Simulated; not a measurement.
# N2H4, revPBE0: a self-consistent calculation at fixed positions

Program: an electronic-structure code (development build), plane waves with its own PAW datasets. The system is an isolated atom, molecule or cluster in a periodic box.

## Input

Lengths are in Å, energies in eV and positions fractional. Keys for the starting density, mixing and convergence are left out.

```yaml
crystal:
  lattice:
    - [11.626587, 0.0, 0.0]
    - [0.0, 11.508925, 0.0]
    - [0.0, 0.0, 12.465162]
  atoms:
    - { symbol: "N", position: [0.41930215, 0.49714816, 0.473853335], spin: 0.5 }
    - { symbol: "N", position: [0.510749459, 0.576548348, 0.51574871], spin: 0.5 }
    - { symbol: H, position: [0.443120801, 0.423451652, 0.511071428] }
    - { symbol: H, position: [0.419226934, 0.49934975, 0.401120001] }
    - { symbol: H, position: [0.511910491, 0.561174404, 0.598879999] }
    - { symbol: H, position: [0.580773066, 0.536599977, 0.487056788] }
kpoints:
  mp_grid: { grid: [1, 1, 1], shift: [0, 0, 0] }
magnetization:
  spin_polarized: true
scf:
  occupations: { method: fermi_dirac, width: 0.0387 }
hamiltonian:
  pseudopotentials: { kind: paw }
  xc: revpbe0
basis:
  ecutwfc: 420
total_charge: 1
```

## Result

- Free energy: -825.2401 eV per cell, -137.5400 eV per atom (its zero depends on the PAW datasets)
- Valence electrons: 13
- k-points at the start of the run: 1
- Spin: collinear
- Total spin moment of the cell: about 1.0 μB

Electrons near each atom are the smooth valence density's integral over a sphere (radii in Å: N 1.02, H 0.66). The spheres may overlap, only waves up to 11 Å⁻¹ are summed, and the values aren't ionic charges. The spin moments are the program's own, from other spheres that don't overlap.

| Atom | Electrons | Spin moment, μB |
|---|---|---|
| N 1 | 5.35 | 0.13 |
| N 2 | 5.26 | 0.10 |
| H 3 | 0.95 | 0.02 |
| H 4 | 1.18 | 0.00 |
| H 5 | 0.89 | 0.00 |
| H 6 | 0.96 | 0.03 |

Long-wave Fourier components of the smooth valence density, as its integral over the cell times exp(-iG·r), in electrons:

| h k l | d, Å | Re | Im |
|---|---|---|---|
| 0 0 1 | 12.465 | -12.4 | -0.31 |
| 1 0 0 | 11.627 | -11.8 | -2.23 |
| 0 1 0 | 11.509 | -11.9 | 2.32 |
| 1 0 1 | 8.502 | 10.6 | 2.26 |
| 1 0 -1 | 8.502 | 11.8 | 1.94 |
| 0 1 1 | 8.456 | 11.0 | -1.82 |
| 0 1 -1 | 8.456 | 11.7 | -2.60 |
| 1 1 0 | 8.179 | 10.4 | -0.07 |
| 1 -1 0 | 8.179 | 11.2 | 4.46 |
| 1 1 1 | 6.838 | -8.95 | -0.16 |
| 1 1 -1 | 6.838 | -10.8 | 0.34 |
| 1 -1 1 | 6.838 | -10.4 | -4.44 |
| 1 -1 -1 | 6.838 | -10.9 | -4.00 |
| 0 0 2 | 6.233 | 10.7 | 0.57 |

This state isn't known to be the ground state.
